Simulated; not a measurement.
# NaBa2ReO5, BLYP: a self-consistent calculation at fixed positions

Program: an electronic-structure code (development build), plane waves with its own PAW datasets. The cell is a crystal's, with a point defect. It was generated, and needn't be a real material.

## Input

Lengths are in Å, energies in eV and positions fractional. Keys for the starting density, mixing and convergence are left out.

```yaml
crystal:
  lattice:
    - [0.00546, 4.117671, 4.107768]
    - [4.12049, 0.002905, 4.110323]
    - [4.118385, 4.118122, 0.00501]
  atoms:
    - { symbol: Na, position: [0.499395, 0.485978, 0.521801] }
    - { symbol: Ba, position: [0.250815, 0.232712, 0.266466] }
    - { symbol: Ba, position: [0.768023, 0.738933, 0.748035] }
    - { symbol: Re, position: [0.994841, 0.998058, 0.001028] }
    - { symbol: O, position: [0.768933, 0.236962, 0.223922] }
    - { symbol: O, position: [0.229685, 0.763233, 0.226774] }
    - { symbol: O, position: [0.24551, 0.773208, 0.749786] }
    - { symbol: O, position: [0.787477, 0.198183, 0.788346] }
    - { symbol: O, position: [0.789797, 0.770331, 0.234016] }
kpoints:
  mp_grid: { grid: [4, 4, 4], shift: [0.0, 0.0, 0.0] }
magnetization:
  spin_polarized: false
scf:
  occupations: { method: gaussian, width: 0.0196 }
  lower_state_search: "off"
hamiltonian:
  pseudopotentials: { kind: paw }
  xc: blyp
basis:
  ecutwfc: 420
```

## Result

- Free energy: -27171.2539 eV per cell, -3019.0282 eV per atom (its zero depends on the PAW datasets)
- Energy extrapolated to zero smearing: -27171.2532 eV per cell
- Valence electrons: 74
- k-points at the start of the run: 36
- Spin: not polarised

Electrons near each atom are the smooth valence density's integral over a sphere (radii in Å: Na 1.40, Ba 1.40, Re 1.40, O 0.95). The spheres may overlap, only waves up to 11 Å⁻¹ are summed, and the values aren't ionic charges.

| Atom | Electrons |
|---|---|
| Na 1 | 8.63 |
| Ba 2 | 7.39 |
| Ba 3 | 7.39 |
| Re 4 | 15.18 |
| O 5 | 5.73 |
| O 6 | 5.73 |
| O 7 | 5.71 |
| O 8 | 5.87 |
| O 9 | 5.80 |

Long-wave Fourier components of the smooth valence density, as its integral over the cell times exp(-iG·r), in electrons:

| h k l | d, Å | Re | Im |
|---|---|---|---|
| 1 1 1 | 4.755 | 7.95 | 5.94 |
| 0 1 0 | 4.750 | 7.88 | 5.16 |
| 0 0 1 | 4.747 | 6.36 | -4.45 |
| 1 0 0 | 4.746 | 8.23 | 5.27 |
| 0 1 1 | 4.117 | 12.4 | -0.67 |
| 1 0 1 | 4.116 | 13.1 | 0.98 |
| 1 1 0 | 4.106 | 23.1 | 2.54 |
| 1 1 2 | 2.912 | 8.12 | -2.70 |
| 1 2 1 | 2.910 | 16.8 | 4.34 |
| 1 -1 0 | 2.910 | 8.32 | -0.36 |
| 2 1 1 | 2.908 | 17.4 | 1.93 |
| 0 1 -1 | 2.906 | 17.0 | 1.01 |
| 1 0 -1 | 2.905 | 16.6 | 3.68 |
| 1 2 2 | 2.484 | 0.21 | 4.52 |

This state isn't known to be the ground state.
